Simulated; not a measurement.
# S4Cu2, a composed functional: a self-consistent calculation at fixed positions

Program: an electronic-structure code (development build), plane waves with its own PAW datasets. The cell is a known structure type with other elements put in, at an estimated volume. It was generated, and needn't be a real material.

## Input

Lengths are in Å, energies in eV and positions fractional. Keys for the starting density, mixing and convergence are left out.

```yaml
crystal:
  lattice:
    - [1.55598471, 2.6950427, 0.0]
    - [-1.55598471, 2.6950427, 0.0]
    - [0.0, 0.0, 12.20936925]
  atoms:
    - { symbol: S, position: [0.3333, 0.3334, 0.625] }
    - { symbol: S, position: [0.6666, 0.6667, 0.125] }
    - { symbol: S, position: [0.3333, 0.3334, 0.875] }
    - { symbol: S, position: [0.6667, 0.6667, 0.375] }
    - { symbol: Cu, position: [0.3333, 0.3334, 0.25], spin: 1.0 }
    - { symbol: Cu, position: [0.6666, 0.6667, 0.75], spin: 1.0 }
kpoints:
  mp_grid: { grid: [4, 4, 1], shift: [0, 0, 0] }
magnetization:
  spin_polarized: true
scf:
  occupations: { method: fermi_dirac }
hamiltonian:
  pseudopotentials: { kind: paw }
  xc: { exchange: pbe, correlation: pbe, exx: { coeff: 0.091 } }
basis:
  ecutwfc: 420
```

## Result

The hybrid ran on the mesh above. Its free energy and density were then corrected to a 7×7×2 mesh, by adding the change that a PBE run showed between the two meshes.

- Free energy: -16855.9347 eV per cell, -2809.3224 eV per atom (its zero depends on the PAW datasets)
- Valence electrons: 62
- k-points at the start of the run: 10
- Spin: collinear
- Total spin moment of the cell: about 0.0 μB

Electrons near each atom are the smooth valence density's integral over a sphere (radii in Å: S 1.32, Cu 1.40). The spheres may overlap, only waves up to 11 Å⁻¹ are summed, and the values aren't ionic charges. The spin moments are the program's own, from other spheres that don't overlap.

| Atom | Electrons | Spin moment, μB |
|---|---|---|
| S 1 | 5.14 | 0.13 |
| S 2 | 5.14 | -0.13 |
| S 3 | 5.14 | 0.13 |
| S 4 | 5.14 | -0.13 |
| Cu 5 | 18.97 | -0.07 |
| Cu 6 | 18.97 | 0.07 |

Long-wave Fourier components of the smooth valence density, as its integral over the cell times exp(-iG·r), in electrons:

| h k l | d, Å | Re | Im |
|---|---|---|---|
| 0 0 2 | 6.105 | -35.1 | 0.00 |
| 0 0 4 | 3.052 | 18.8 | 0.00 |
| 0 1 0 | 2.695 | -17.9 | 0.01 |
| 1 0 0 | 2.695 | -17.9 | -0.01 |
| 1 1 0 | 2.695 | -17.9 | 0.00 |
| 0 1 1 | 2.632 | -18.8 | 0.01 |
| 0 1 -1 | 2.632 | 18.8 | -0.01 |
| 1 0 1 | 2.632 | -18.8 | -0.01 |
| 1 0 -1 | 2.632 | 18.7 | 0.01 |
| 1 1 1 | 2.632 | 18.8 | 0.00 |
| 1 1 -1 | 2.632 | -18.8 | 0.00 |
| 0 1 2 | 2.466 | 13.1 | 0.00 |
| 0 1 -2 | 2.466 | 13.1 | 0.00 |
| 1 0 2 | 2.466 | 13.1 | 0.01 |

This state isn't known to be the ground state.
